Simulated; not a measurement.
# Co2, PBE: a self-consistent calculation at fixed positions

Program: an electronic-structure code (development build), plane waves with its own PAW datasets. The cell is a known structure type with other elements put in, then strained and with its atoms displaced. It was generated, and needn't be a real material.

## Input

Lengths are in Å, energies in eV and positions fractional. Keys for the starting density, mixing and convergence are left out.

```yaml
crystal:
  lattice:
    - [0.001785, 2.42735, 2.479119]
    - [2.462384, 0.002368, 2.478536]
    - [2.425094, 2.389476, 0.039659]
  atoms:
    - { symbol: Co, position: [0.988324, 0.011029, 0.962469] }
    - { symbol: Co, position: [0.27963, 0.212751, 0.263543] }
kpoints:
  mp_grid: { grid: [6, 6, 6], shift: [0.5, 0.0, 0.0] }
magnetization:
  spin_polarized: false
scf:
  occupations: { method: fermi_dirac }
  lower_state_search: "off"
hamiltonian:
  pseudopotentials: { kind: paw }
  xc: pbe
basis:
  ecutwfc: 420
```

## Result

- Free energy: -10249.3177 eV per cell, -5124.6588 eV per atom (its zero depends on the PAW datasets)
- Energy extrapolated to zero smearing: -10249.2521 eV per cell
- Valence electrons: 34
- k-points at the start of the run: 108
- Spin: not polarised

Electrons near each atom are the smooth valence density's integral over a sphere (radii in Å: Co 1.39). The spheres may overlap, only waves up to 11 Å⁻¹ are summed, and the values aren't ionic charges.

| Atom | Electrons |
|---|---|
| Co 1 | 17.37 |
| Co 2 | 17.37 |

Long-wave Fourier components of the smooth valence density, as its integral over the cell times exp(-iG·r), in electrons:

| h k l | d, Å | Re | Im |
|---|---|---|---|
| 1 1 1 | 2.829 | 12.3 | 15.0 |
| 1 0 0 | 2.827 | 9.88 | -11.1 |
| 0 1 0 | 2.826 | 14.9 | -12.7 |
| 0 0 1 | 2.769 | 10.7 | -9.17 |
| 1 1 0 | 2.458 | 0.01 | -0.50 |
| 0 1 1 | 2.442 | -0.03 | 0.20 |
| 1 0 1 | 2.407 | -0.12 | 6.32 |
| 1 2 1 | 1.747 | 16.6 | 3.09 |
| 2 1 1 | 1.734 | 16.1 | 0.72 |
| 1 -1 0 | 1.727 | 15.9 | -2.21 |
| 1 0 -1 | 1.719 | 16.4 | -2.18 |
| 0 1 -1 | 1.706 | 15.7 | 0.11 |
| 1 1 2 | 1.702 | 15.4 | 2.76 |
| 2 2 1 | 1.490 | 6.85 | -5.30 |

This state isn't known to be the ground state.
